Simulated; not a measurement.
# Cs4F8O2Te2, a composed functional: a self-consistent calculation at fixed positions

Program: an electronic-structure code (development build), plane waves with its own PAW datasets. The cell is strained, with displaced atoms. It was generated, and needn't be a real material.

## Input

Lengths are in Å, energies in eV and positions fractional. Keys for the starting density, mixing and convergence are left out.

```yaml
crystal:
  lattice:
    - [6.538626, 0.25047, -0.095472]
    - [2.995454, -7.018339, -0.079528]
    - [0.102258, -0.031144, -7.11066]
  atoms:
    - { symbol: Cs, position: [0.566265, 0.862846, 0.751411] }
    - { symbol: Cs, position: [0.402683, 0.154356, 0.262115] }
    - { symbol: F, position: [0.11399, 0.235833, 0.962396] }
    - { symbol: F, position: [0.89073, 0.783917, 0.459802] }
    - { symbol: F, position: [0.327406, 0.800424, 0.039269] }
    - { symbol: F, position: [0.656232, 0.217598, 0.554674] }
    - { symbol: F, position: [0.882379, 0.787429, 0.028857] }
    - { symbol: F, position: [0.130362, 0.206966, 0.553762] }
    - { symbol: F, position: [0.657846, 0.230762, 0.928144] }
    - { symbol: F, position: [0.334411, 0.790619, 0.429963] }
    - { symbol: Cs, position: [0.22138, 0.507799, 0.762679] }
    - { symbol: Cs, position: [0.75105, 0.48173, 0.229925] }
    - { symbol: O, position: [0.781658, 0.463531, 0.750325] }
    - { symbol: O, position: [0.207813, 0.531793, 0.243343] }
    - { symbol: Te, position: [0.896529, 0.233819, 0.739701] }
    - { symbol: Te, position: [0.089821, 0.804669, 0.254915] }
kpoints:
  mp_grid: { grid: [3, 3, 3], shift: [0.5, 0.0, 0.0] }
magnetization:
  spin_polarized: false
scf:
  occupations: { method: gaussian, width: 0.0325 }
  lower_state_search: "off"
hamiltonian:
  pseudopotentials: { kind: paw }
  xc:
    exchange: { pbe: { weight: 1.0, kappa: 1.074, mu: 0.2733 } }
    correlation: pbe
basis:
  ecutwfc: 420
```

## Result

- Free energy: -44649.7350 eV per cell, -2790.6084 eV per atom (its zero depends on the PAW datasets)
- Energy extrapolated to zero smearing: -44649.7350 eV per cell
- Valence electrons: 136
- k-points at the start of the run: 14
- Spin: not polarised

Electrons near each atom are the smooth valence density's integral over a sphere (radii in Å: Cs 1.40, F 0.96, O 0.95, Te 1.40). The spheres may overlap, only waves up to 11 Å⁻¹ are summed, and the values aren't ionic charges.

| Atom | Electrons |
|---|---|
| Cs 1 | 6.74 |
| Cs 2 | 6.75 |
| F 3 | 6.72 |
| F 4 | 6.75 |
| F 5 | 6.71 |
| F 6 | 6.71 |
| F 7 | 6.70 |
| F 8 | 6.78 |
| F 9 | 6.75 |
| F 10 | 6.72 |
| Cs 11 | 6.73 |
| Cs 12 | 6.72 |
| O 13 | 5.95 |
| O 14 | 5.63 |
| Te 15 | 15.18 |
| Te 16 | 14.30 |

Long-wave Fourier components of the smooth valence density, as its integral over the cell times exp(-iG·r), in electrons:

| h k l | d, Å | Re | Im |
|---|---|---|---|
| 0 1 0 | 7.128 | 0.65 | -2.32 |
| 0 0 1 | 7.108 | 0.51 | 1.69 |
| 1 0 0 | 6.111 | 20.2 | -1.08 |
| 1 1 0 | 5.766 | 12.7 | -1.74 |
| 0 1 1 | 5.060 | 29.0 | -1.68 |
| 0 1 -1 | 5.007 | -34.6 | 3.71 |
| 1 0 1 | 4.688 | -22.3 | -0.69 |
| 1 0 -1 | 4.582 | 22.7 | 0.59 |
| 1 1 1 | 4.546 | 18.8 | -2.59 |
| 1 1 -1 | 4.413 | -20.3 | 1.10 |
| 1 -1 0 | 3.989 | -19.0 | -4.16 |
| 1 2 0 | 3.708 | -17.4 | 1.64 |
| 0 2 0 | 3.564 | -45.7 | 9.06 |
| 0 0 2 | 3.554 | -8.58 | 1.61 |

This state isn't known to be the ground state.
